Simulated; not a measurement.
# S3CdAl2, r2SCAN: a self-consistent calculation at fixed positions

Program: an electronic-structure code (development build), plane waves with its own PAW datasets. The cell is a crystal's, with a point defect. It was generated, and needn't be a real material.

## Input

Lengths are in Å, energies in eV and positions fractional. Keys for the starting density, mixing and convergence are left out.

```yaml
crystal:
  lattice:
    - [0.014333, 5.494277, 0.007438]
    - [5.443518, 0.014333, 0.041914]
    - [2.690055, 2.747407, -5.001653]
  atoms:
    - { symbol: S, position: [0.37081, 0.370111, 0.746875] }
    - { symbol: S, position: [0.615221, 0.106073, 0.254227] }
    - { symbol: S, position: [0.880733, 0.891331, 0.743123] }
    - { symbol: Cd, position: [0.497733, 0.496493, 0.994954] }
    - { symbol: Al, position: [0.759217, 0.274378, 0.47973] }
    - { symbol: Al, position: [0.986125, 0.984812, 0.019334] }
kpoints:
  mp_grid: { grid: [4, 4, 4], shift: [0.5, 0.5, 0.5] }
magnetization:
  spin_polarized: false
scf:
  occupations: { method: gaussian, width: 0.0373 }
  lower_state_search: "off"
hamiltonian:
  pseudopotentials: { kind: paw }
  xc: r2scan
basis:
  ecutwfc: 500
```

## Result

- Free energy: -12069.9547 eV per cell, -2011.6591 eV per atom (its zero depends on the PAW datasets)
- Energy extrapolated to zero smearing: -12069.9547 eV per cell
- Valence electrons: 44
- k-points at the start of the run: 32
- Spin: not polarised

Electrons near each atom are the smooth valence density's integral over a sphere (radii in Å: S 1.32, Cd 1.40, Al 1.40). The spheres may overlap, only waves up to 11 Å⁻¹ are summed, and the values aren't ionic charges.

| Atom | Electrons |
|---|---|
| S 1 | 5.50 |
| S 2 | 5.51 |
| S 3 | 5.45 |
| Cd 4 | 18.92 |
| Al 5 | 2.04 |
| Al 6 | 2.11 |

Long-wave Fourier components of the smooth valence density, as its integral over the cell times exp(-iG·r), in electrons:

| h k l | d, Å | Re | Im |
|---|---|---|---|
| 0 0 1 | 5.026 | 16.5 | 4.62 |
| 1 0 0 | 4.826 | -18.3 | 4.04 |
| 0 1 0 | 4.817 | -11.7 | -4.71 |
| 1 0 1 | 4.816 | -12.0 | 1.10 |
| 0 1 1 | 4.756 | -17.6 | -2.54 |
| 1 1 1 | 3.877 | 11.6 | 1.89 |
| 1 -1 0 | 3.857 | 18.9 | 0.19 |
| 1 1 0 | 3.089 | 14.3 | 8.97 |
| 1 -1 1 | 3.073 | 14.4 | 8.81 |
| 1 1 2 | 3.051 | 14.9 | -6.94 |
| 1 -1 -1 | 3.046 | 14.4 | -8.83 |
| 0 1 -1 | 2.873 | -11.5 | 1.99 |
| 1 0 -1 | 2.864 | -14.5 | -1.77 |
| 1 0 2 | 2.857 | -11.1 | -2.51 |

This state isn't known to be the ground state.
